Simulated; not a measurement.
# Hg4Tb4, PBE: a self-consistent calculation at fixed positions

Program: an electronic-structure code (development build), plane waves with its own PAW datasets. The cell is a known structure type with other elements put in, at an estimated volume. It was generated, and needn't be a real material.

## Input

Lengths are in Å, energies in eV and positions fractional. Keys for the starting density, mixing and convergence are left out.

```yaml
crystal:
  lattice:
    - [4.75403193, 0.0, -4.40349553]
    - [2.37701597, -5.79332451, 0.0]
    - [4.75403193, 0.0, 4.40349553]
  atoms:
    - { symbol: Hg, position: [0.086, 0.156, 0.336] }
    - { symbol: Hg, position: [0.586, 0.156, 0.836] }
    - { symbol: Hg, position: [0.414, 0.844, 0.164] }
    - { symbol: Hg, position: [0.914, 0.844, 0.664] }
    - { symbol: Tb, position: [0.441, 0.736, 0.691], spin: 6.0 }
    - { symbol: Tb, position: [0.941, 0.736, 0.191], spin: 6.0 }
    - { symbol: Tb, position: [0.059, 0.264, 0.809], spin: 6.0 }
    - { symbol: Tb, position: [0.559, 0.264, 0.309], spin: 6.0 }
kpoints:
  mp_grid: { grid: [3, 3, 3], shift: [0.5, 0.5, 0.5] }
magnetization:
  spin_polarized: true
scf:
  occupations: { method: fermi_dirac }
hamiltonian:
  pseudopotentials: { kind: paw }
  xc: pbe
basis:
  ecutwfc: 420
```

## Result

- Free energy: -95031.8587 eV per cell, -11878.9823 eV per atom (its zero depends on the PAW datasets)
- Energy extrapolated to zero smearing: -95031.3333 eV per cell
- Valence electrons: 156
- k-points at the start of the run: 14 (the crystal's symmetry wasn't imposed)
- Spin: collinear
- Total spin moment of the cell: about 24.4 μB

Electrons near each atom are the smooth valence density's integral over a sphere (radii in Å: Hg 1.40, Tb 1.40). The spheres may overlap, only waves up to 11 Å⁻¹ are summed, and the values aren't ionic charges. The spin moments are the program's own, from other spheres that don't overlap.

| Atom | Electrons | Spin moment, μB |
|---|---|---|
| Hg 1 | 18.68 | 0.02 |
| Hg 2 | 18.67 | 0.03 |
| Hg 3 | 18.68 | 0.02 |
| Hg 4 | 18.67 | 0.03 |
| Tb 5 | 16.63 | 5.80 |
| Tb 6 | 16.63 | 5.81 |
| Tb 7 | 16.63 | 5.81 |
| Tb 8 | 16.63 | 5.81 |

Long-wave Fourier components of the smooth valence density, as its integral over the cell times exp(-iG·r), in electrons:

| h k l | d, Å | Re | Im |
|---|---|---|---|
| 0 1 0 | 5.793 | 33.3 | 0.00 |
| 1 1 1 | 4.398 | -16.8 | 0.00 |
| 1 0 1 | 4.398 | -16.8 | 0.00 |
| 1 1 -1 | 3.506 | -4.27 | 0.00 |
| 1 -1 -1 | 3.506 | 4.28 | 0.00 |
| 0 1 2 | 3.112 | 59.1 | 0.00 |
| 2 1 0 | 3.112 | -59.1 | 0.00 |
| 0 0 2 | 3.112 | -59.1 | 0.00 |
| 2 0 0 | 3.112 | 59.1 | 0.00 |
| 1 2 1 | 2.998 | -41.4 | 0.00 |
| 1 -1 1 | 2.998 | -41.4 | 0.00 |
| 0 2 0 | 2.897 | -62.8 | 0.00 |
| 0 2 2 | 2.478 | 64.8 | 0.00 |
| 2 2 0 | 2.478 | -64.8 | 0.00 |

This state isn't known to be the ground state. An open f shell has many self-consistent states, and a run often ends in a higher one.
